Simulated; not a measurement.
# Fe10Ti5Sn5, PBE: a self-consistent calculation at fixed positions

Program: an electronic-structure code (development build), plane waves with its own PAW datasets. The cell is a slab in vacuum. It was generated, and needn't be a real material.

## Input

Lengths are in Å, energies in eV and positions fractional. Keys for the starting density, mixing and convergence are left out.

```yaml
crystal:
  lattice:
    - [4.309609, 0.0, 0.0]
    - [2.158205, -3.74497, 0.0]
    - [0.0, 0.0, 25.129562]
  atoms:
    - { symbol: Fe, position: [0.547681, 0.537707, 0.122751] }
    - { symbol: Fe, position: [0.886214, 0.876733, 0.262041] }
    - { symbol: Fe, position: [0.230426, 0.196032, 0.402194] }
    - { symbol: Fe, position: [0.582549, 0.53914, 0.541879] }
    - { symbol: Fe, position: [0.924953, 0.854747, 0.681938] }
    - { symbol: Fe, position: [0.881745, 0.883306, 0.05116] }
    - { symbol: Fe, position: [0.208551, 0.216233, 0.191575] }
    - { symbol: Fe, position: [0.558752, 0.541409, 0.332067] }
    - { symbol: Fe, position: [0.904043, 0.856122, 0.470239] }
    - { symbol: Fe, position: [0.236002, 0.202545, 0.615528] }
    - { symbol: Ti, position: [0.540371, 0.533702, 0.016955] }
    - { symbol: Ti, position: [0.889179, 0.859436, 0.157765] }
    - { symbol: Ti, position: [0.232116, 0.204522, 0.295012] }
    - { symbol: Ti, position: [0.572907, 0.54581, 0.438283] }
    - { symbol: Ti, position: [0.909502, 0.877997, 0.577223] }
    - { symbol: Sn, position: [0.208101, 0.217302, 0.087275] }
    - { symbol: Sn, position: [0.557677, 0.540109, 0.228494] }
    - { symbol: Sn, position: [0.886858, 0.881019, 0.367253] }
    - { symbol: Sn, position: [0.246057, 0.1953, 0.506166] }
    - { symbol: Sn, position: [0.565079, 0.533921, 0.646265] }
kpoints:
  mp_grid: { grid: [5, 5, 1], shift: [0.5, 0.0, 0.0] }
magnetization:
  spin_polarized: false
scf:
  occupations: { method: fermi_dirac }
  lower_state_search: "off"
hamiltonian:
  pseudopotentials: { kind: paw }
  xc: pbe
basis:
  ecutwfc: 420
```

## Result

- Free energy: -87423.5142 eV per cell, -4371.1757 eV per atom (its zero depends on the PAW datasets)
- Energy extrapolated to zero smearing: -87423.2486 eV per cell
- Valence electrons: 290
- k-points at the start of the run: 13
- Spin: not polarised

Electrons near each atom are the smooth valence density's integral over a sphere (radii in Å: Fe 1.40, Ti 1.40, Sn 1.40). The spheres may overlap, only waves up to 11 Å⁻¹ are summed, and the values aren't ionic charges.

| Atom | Electrons |
|---|---|
| Fe 1 | 15.87 |
| Fe 2 | 15.92 |
| Fe 3 | 15.89 |
| Fe 4 | 15.90 |
| Fe 5 | 15.37 |
| Fe 6 | 15.75 |
| Fe 7 | 15.91 |
| Fe 8 | 15.88 |
| Fe 9 | 15.92 |
| Fe 10 | 15.74 |
| Ti 11 | 10.70 |
| Ti 12 | 11.09 |
| Ti 13 | 11.10 |
| Ti 14 | 11.12 |
| Ti 15 | 11.05 |
| Sn 16 | 12.57 |
| Sn 17 | 12.66 |
| Sn 18 | 12.64 |
| Sn 19 | 12.62 |
| Sn 20 | 12.58 |

Long-wave Fourier components of the smooth valence density, as its integral over the cell times exp(-iG·r), in electrons:

| h k l | d, Å | Re | Im |
|---|---|---|---|
| 0 0 1 | 25.130 | -63.8 | -84.9 |
| 0 0 2 | 12.565 | 16.2 | -59.1 |
| 0 0 3 | 8.377 | 12.9 | -4.99 |
| 0 0 4 | 6.282 | -15.4 | -7.25 |
| 0 0 5 | 5.026 | -2.70 | -27.6 |
| 0 0 6 | 4.188 | 9.36 | -6.50 |
| 0 1 0 | 3.745 | -0.99 | 11.2 |
| 1 1 0 | 3.737 | 8.22 | 6.02 |
| 1 0 0 | 3.734 | 2.86 | 9.01 |
| 0 1 1 | 3.704 | -9.20 | 4.14 |
| 0 1 -1 | 3.704 | 0.58 | -1.58 |
| 1 1 1 | 3.696 | 1.38 | 5.79 |
| 1 1 -1 | 3.696 | 11.6 | 0.36 |
| 1 0 1 | 3.693 | -4.37 | 7.75 |

This state isn't known to be the ground state.
